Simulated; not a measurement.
# La2GeIO6, PBE: a self-consistent calculation at fixed positions

Program: an electronic-structure code (development build), plane waves with its own PAW datasets. The cell is a known structure type with other elements put in, at an estimated volume. It was generated, and needn't be a real material.

## Input

Lengths are in Å, energies in eV and positions fractional. Keys for the starting density, mixing and convergence are left out.

```yaml
crystal:
  lattice:
    - [2.899669, 1.674123, 4.674367]
    - [-2.899669, 1.674123, 4.674367]
    - [0.0, -3.348246, 4.674367]
  atoms:
    - { symbol: La, position: [0.752, 0.752, 0.752] }
    - { symbol: Ge, position: [0.503, 0.503, 0.503] }
    - { symbol: I, position: [0.0, 0.0, 0.0] }
    - { symbol: O, position: [0.69, 0.255, 0.789] }
    - { symbol: O, position: [0.789, 0.69, 0.255] }
    - { symbol: O, position: [0.255, 0.789, 0.69] }
    - { symbol: O, position: [0.208, 0.324, 0.735] }
    - { symbol: O, position: [0.735, 0.208, 0.324] }
    - { symbol: O, position: [0.324, 0.735, 0.208] }
    - { symbol: La, position: [0.248, 0.248, 0.248] }
kpoints:
  mp_grid: { grid: [4, 4, 4], shift: [0.0, 0.0, 0.0] }
magnetization:
  spin_polarized: false
scf:
  occupations: { method: fermi_dirac, width: 0.1187 }
  lower_state_search: "off"
hamiltonian:
  pseudopotentials: { kind: paw }
  xc: pbe
basis:
  ecutwfc: 420
```

## Result

- Free energy: -27713.7089 eV per cell, -2771.3709 eV per atom (its zero depends on the PAW datasets)
- Energy extrapolated to zero smearing: -27713.6173 eV per cell
- Valence electrons: 89
- k-points at the start of the run: 14
- Spin: not polarised

Electrons near each atom are the smooth valence density's integral over a sphere (radii in Å: La 1.40, Ge 1.40, I 1.40, O 0.95). The spheres may overlap, only waves up to 11 Å⁻¹ are summed, and the values aren't ionic charges.

| Atom | Electrons |
|---|---|
| La 1 | 8.12 |
| Ge 2 | 14.03 |
| I 3 | 15.33 |
| O 4 | 5.69 |
| O 5 | 5.69 |
| O 6 | 5.69 |
| O 7 | 5.68 |
| O 8 | 5.68 |
| O 9 | 5.68 |
| La 10 | 8.12 |

Long-wave Fourier components of the smooth valence density, as its integral over the cell times exp(-iG·r), in electrons:

| h k l | d, Å | Re | Im |
|---|---|---|---|
| 1 0 0 | 4.728 | -0.54 | 0.41 |
| 0 0 1 | 4.728 | -0.54 | 0.41 |
| 0 1 0 | 4.728 | -0.54 | 0.41 |
| 1 1 1 | 4.674 | -2.25 | 0.61 |
| 1 0 1 | 4.083 | 20.7 | 0.21 |
| 0 1 1 | 4.083 | 20.7 | 0.21 |
| 1 1 0 | 4.083 | 20.7 | 0.21 |
| 1 -1 0 | 2.900 | 17.1 | 0.77 |
| 0 1 -1 | 2.900 | 17.1 | 0.77 |
| 1 0 -1 | 2.900 | 17.1 | -0.77 |
| 1 1 2 | 2.875 | 18.9 | -0.17 |
| 1 2 1 | 2.875 | 18.9 | -0.17 |
| 2 1 1 | 2.875 | 18.9 | -0.17 |
| 1 -1 1 | 2.472 | 0.93 | -0.49 |

This state isn't known to be the ground state.
